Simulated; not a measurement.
# Tl4Pb2Hf2S8, a composed functional: a self-consistent calculation at fixed positions

Program: an electronic-structure code (development build), plane waves with its own PAW datasets. The cell is strained, with displaced atoms. It was generated, and needn't be a real material.

## Input

Lengths are in Å, energies in eV and positions fractional. Keys for the starting density, mixing and convergence are left out.

```yaml
crystal:
  lattice:
    - [0.022305, 8.268854, -0.007019]
    - [7.766341, -4.113453, 0.085574]
    - [2.159006, 0.011409, -6.331908]
  atoms:
    - { symbol: Tl, position: [0.636712, 0.482117, 0.763718] }
    - { symbol: Tl, position: [0.122412, 0.494832, 0.752205] }
    - { symbol: Tl, position: [0.381651, 0.494782, 0.226896] }
    - { symbol: Tl, position: [0.862343, 0.493214, 0.26174] }
    - { symbol: Pb, position: [0.620744, 0.004071, 0.741282] }
    - { symbol: Pb, position: [0.364081, 0.986106, 0.268793] }
    - { symbol: Hf, position: [0.114462, 0.995338, 0.734809] }
    - { symbol: Hf, position: [0.865991, 0.014849, 0.248247] }
    - { symbol: S, position: [0.185986, 0.182474, 0.020824] }
    - { symbol: S, position: [0.013743, 0.810249, 0.50988] }
    - { symbol: S, position: [0.804899, 0.808269, 0.999926] }
    - { symbol: S, position: [0.992145, 0.188188, 0.498714] }
    - { symbol: S, position: [0.442351, 0.222568, 0.517453] }
    - { symbol: S, position: [0.231739, 0.792832, 0.95491] }
    - { symbol: S, position: [0.553077, 0.775553, 0.480971] }
    - { symbol: S, position: [0.775399, 0.224455, 0.034499] }
kpoints:
  mp_grid: { grid: [3, 3, 3], shift: [0.0, 0.0, 0.5] }
magnetization:
  spin_polarized: false
scf:
  occupations: { method: cold, width: 0.0152 }
  lower_state_search: "off"
hamiltonian:
  pseudopotentials: { kind: paw }
  xc:
    exchange: { pbe: { weight: 1.0, kappa: 0.735, mu: 0.2313 } }
    correlation: lyp
basis:
  ecutwfc: 420
```

## Result

- Free energy: -108298.3857 eV per cell, -6768.6491 eV per atom (its zero depends on the PAW datasets)
- Energy extrapolated to zero smearing: -108298.3857 eV per cell
- Valence electrons: 180
- k-points at the start of the run: 14
- Spin: not polarised

Electrons near each atom are the smooth valence density's integral over a sphere (radii in Å: Tl 1.40, Pb 1.40, Hf 1.40, S 1.32). The spheres may overlap, only waves up to 11 Å⁻¹ are summed, and the values aren't ionic charges.

| Atom | Electrons |
|---|---|
| Tl 1 | 11.17 |
| Tl 2 | 11.18 |
| Tl 3 | 11.18 |
| Tl 4 | 11.18 |
| Pb 5 | 11.87 |
| Pb 6 | 11.89 |
| Hf 7 | 23.95 |
| Hf 8 | 23.94 |
| S 9 | 5.38 |
| S 10 | 5.45 |
| S 11 | 5.36 |
| S 12 | 5.46 |
| S 13 | 5.35 |
| S 14 | 5.34 |
| S 15 | 5.32 |
| S 16 | 5.40 |

Long-wave Fourier components of the smooth valence density, as its integral over the cell times exp(-iG·r), in electrons:

| h k l | d, Å | Re | Im |
|---|---|---|---|
| 0 1 0 | 7.388 | 38.6 | -3.21 |
| 1 0 0 | 7.230 | 22.5 | 2.61 |
| 1 -1 0 | 7.202 | 18.9 | 0.17 |
| 0 0 1 | 6.354 | -2.35 | -0.05 |
| 0 1 1 | 5.796 | -8.13 | -0.28 |
| 1 0 1 | 5.187 | 19.6 | 4.19 |
| 1 -1 -1 | 5.167 | -22.0 | 2.97 |
| 1 0 -1 | 4.444 | -15.6 | -1.02 |
| 1 -1 1 | 4.444 | 18.1 | 2.59 |
| 1 1 0 | 4.240 | 21.0 | -2.04 |
| 1 -2 0 | 4.223 | 12.4 | 5.11 |
| 0 1 -1 | 4.210 | -1.93 | -0.36 |
| 2 -1 0 | 4.134 | -2.59 | -0.61 |
| 1 1 1 | 4.071 | 14.1 | 1.48 |

This state isn't known to be the ground state.
